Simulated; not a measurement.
# Ge2Fe4As8, r2SCAN: a self-consistent calculation at fixed positions

Program: an electronic-structure code (development build), plane waves with its own PAW datasets. The cell is a known structure type with other elements put in, then strained and with its atoms displaced. It was generated, and needn't be a real material.

## Input

Lengths are in Å, energies in eV and positions fractional. Keys for the starting density, mixing and convergence are left out.

```yaml
crystal:
  lattice:
    - [-0.066884, 5.119737, 4.982985]
    - [4.964846, -0.008831, 4.924932]
    - [4.975085, 5.071923, -0.019071]
  atoms:
    - { symbol: Ge, position: [0.12965, 0.139778, 0.121546] }
    - { symbol: Ge, position: [0.880742, 0.875234, 0.874092] }
    - { symbol: Fe, position: [0.496137, 0.497714, 0.507982] }
    - { symbol: Fe, position: [0.991615, 0.488055, 0.516562] }
    - { symbol: Fe, position: [0.505907, 0.500551, 0.99217] }
    - { symbol: Fe, position: [0.494089, 0.00366, 0.497801] }
    - { symbol: As, position: [0.239675, 0.268063, 0.244649] }
    - { symbol: As, position: [0.250882, 0.73968, 0.745133] }
    - { symbol: As, position: [0.256798, 0.251041, 0.747671] }
    - { symbol: As, position: [0.75033, 0.237692, 0.765856] }
    - { symbol: As, position: [0.769007, 0.251179, 0.230276] }
    - { symbol: As, position: [0.751151, 0.760635, 0.767144] }
    - { symbol: As, position: [0.23556, 0.763986, 0.24752] }
    - { symbol: As, position: [0.76938, 0.752824, 0.233178] }
kpoints:
  mp_grid: { grid: [3, 3, 3], shift: [0.5, 0.0, 0.5] }
magnetization:
  spin_polarized: false
scf:
  occupations: { method: fermi_dirac }
  lower_state_search: "off"
hamiltonian:
  pseudopotentials: { kind: paw }
  xc: r2scan
basis:
  ecutwfc: 500
```

## Result

- Free energy: -65454.8115 eV per cell, -4675.3437 eV per atom (its zero depends on the PAW datasets)
- Energy extrapolated to zero smearing: -65454.5206 eV per cell
- Valence electrons: 212
- k-points at the start of the run: 14
- Spin: not polarised

Electrons near each atom are the smooth valence density's integral over a sphere (radii in Å: Ge 1.40, Fe 1.40, As 1.40). The spheres may overlap, only waves up to 11 Å⁻¹ are summed, and the values aren't ionic charges.

| Atom | Electrons |
|---|---|
| Ge 1 | 14.21 |
| Ge 2 | 14.46 |
| Fe 3 | 15.60 |
| Fe 4 | 15.61 |
| Fe 5 | 15.64 |
| Fe 6 | 15.51 |
| As 7 | 14.41 |
| As 8 | 14.30 |
| As 9 | 14.33 |
| As 10 | 14.40 |
| As 11 | 14.26 |
| As 12 | 14.41 |
| As 13 | 14.20 |
| As 14 | 14.33 |

Long-wave Fourier components of the smooth valence density, as its integral over the cell times exp(-iG·r), in electrons:

| h k l | d, Å | Re | Im |
|---|---|---|---|
| 1 0 0 | 5.865 | -6.71 | -0.28 |
| 0 0 1 | 5.792 | -5.45 | 3.02 |
| 0 1 0 | 5.774 | -11.5 | -2.36 |
| 1 1 1 | 5.761 | 8.06 | 2.39 |
| 1 0 1 | 5.100 | 0.51 | 0.88 |
| 0 1 1 | 5.003 | -0.60 | -0.83 |
| 1 1 0 | 4.963 | -0.90 | 2.15 |
| 1 -1 0 | 3.591 | 21.1 | 1.58 |
| 2 1 1 | 3.570 | -20.9 | 2.41 |
| 1 1 2 | 3.552 | -21.1 | -2.54 |
| 1 0 -1 | 3.551 | 21.5 | 8.99 |
| 0 1 -1 | 3.543 | 20.7 | 1.44 |
| 1 2 1 | 3.497 | -20.8 | -3.72 |
| 2 0 1 | 3.083 | -40.9 | -0.97 |

This state isn't known to be the ground state.
